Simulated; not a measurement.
# TbCr3, PBE: a self-consistent calculation at fixed positions

Program: an electronic-structure code (development build), plane waves with its own PAW datasets. The cell is a known structure type with other elements put in, at an estimated volume. It was generated, and needn't be a real material.

## Input

Lengths are in Å, energies in eV and positions fractional. Keys for the starting density, mixing and convergence are left out.

```yaml
crystal:
  lattice:
    - [3.95126569, 0.0, 0.0]
    - [0.0, 3.95126569, 0.0]
    - [0.0, 0.0, 3.95126569]
  atoms:
    - { symbol: Tb, position: [0.0, 0.0, 0.0], spin: 6, spin_axis: [1.0, 0.0, 0.0] }
    - { symbol: Cr, position: [0.0, 0.5, 0.5], spin: 3, spin_axis: [1.0, 0.0, 0.0] }
    - { symbol: Cr, position: [0.5, 0.0, 0.5], spin: 3, spin_axis: [1.0, 0.0, 0.0] }
    - { symbol: Cr, position: [0.5, 0.5, 0.0], spin: 3, spin_axis: [1.0, 0.0, 0.0] }
kpoints:
  mp_grid: { grid: [5, 5, 5], shift: [0.0, 0.0, 0.0] }
magnetization:
  noncollinear: true
  spin_orbit: false
  spin_spiral: { q: [0.0, 0.0, 0.5] }
scf:
  occupations: { method: fermi_dirac }
hamiltonian:
  pseudopotentials: { kind: paw }
  xc: pbe
basis:
  ecutwfc: 420
```

## Result

- Free energy: -20073.8288 eV per cell, -5018.4572 eV per atom (its zero depends on the PAW datasets)
- Energy extrapolated to zero smearing: -20073.6891 eV per cell
- Valence electrons: 61
- k-points at the start of the run: 18
- Spin: spinor wavefunctions

Electrons near each atom are the smooth valence density's integral over a sphere (radii in Å: Tb 1.40, Cr 1.40). The spheres may overlap, only waves up to 11 Å⁻¹ are summed, and the values aren't ionic charges. The spin moments are the program's own, under a smooth weight round each atom that overlaps its neighbours', so an atom can show some of a neighbour's spin and they needn't add up to the total. Each is in the spiral's frame at its atom.

| Atom | Electrons | Spin moment (x, y, z), μB |
|---|---|---|
| Tb 1 | 17.25 | 5.83, 0.00, 0.00 |
| Cr 2 | 13.45 | 1.90, 0.00, 0.00 |
| Cr 3 | 13.45 | 1.90, 0.00, 0.00 |
| Cr 4 | 13.44 | 2.17, 0.00, 0.00 |

Long-wave Fourier components of the smooth valence density, as its integral over the cell times exp(-iG·r), in electrons:

| h k l | d, Å | Re | Im |
|---|---|---|---|
| 0 0 1 | 3.951 | 2.91 | 0.00 |
| 0 1 0 | 3.951 | 2.92 | 0.00 |
| 1 0 0 | 3.951 | 2.92 | 0.00 |
| 0 1 1 | 2.794 | 1.93 | 0.00 |
| 0 1 -1 | 2.794 | 1.93 | 0.00 |
| 1 0 1 | 2.794 | 1.93 | 0.00 |
| 1 0 -1 | 2.794 | 1.93 | 0.00 |
| 1 1 0 | 2.794 | 1.93 | 0.00 |
| 1 -1 0 | 2.794 | 1.93 | 0.00 |
| 1 1 1 | 2.281 | 31.4 | 0.00 |
| 1 1 -1 | 2.281 | 31.4 | 0.00 |
| 1 -1 1 | 2.281 | 31.4 | 0.00 |
| 1 -1 -1 | 2.281 | 31.4 | 0.00 |
| 0 0 2 | 1.976 | 26.9 | 0.00 |

A later search on this cell and these settings reached a state 80 meV per atom lower, so the state above isn't the ground state. An open f shell has many self-consistent states, and a run often ends in a higher one.
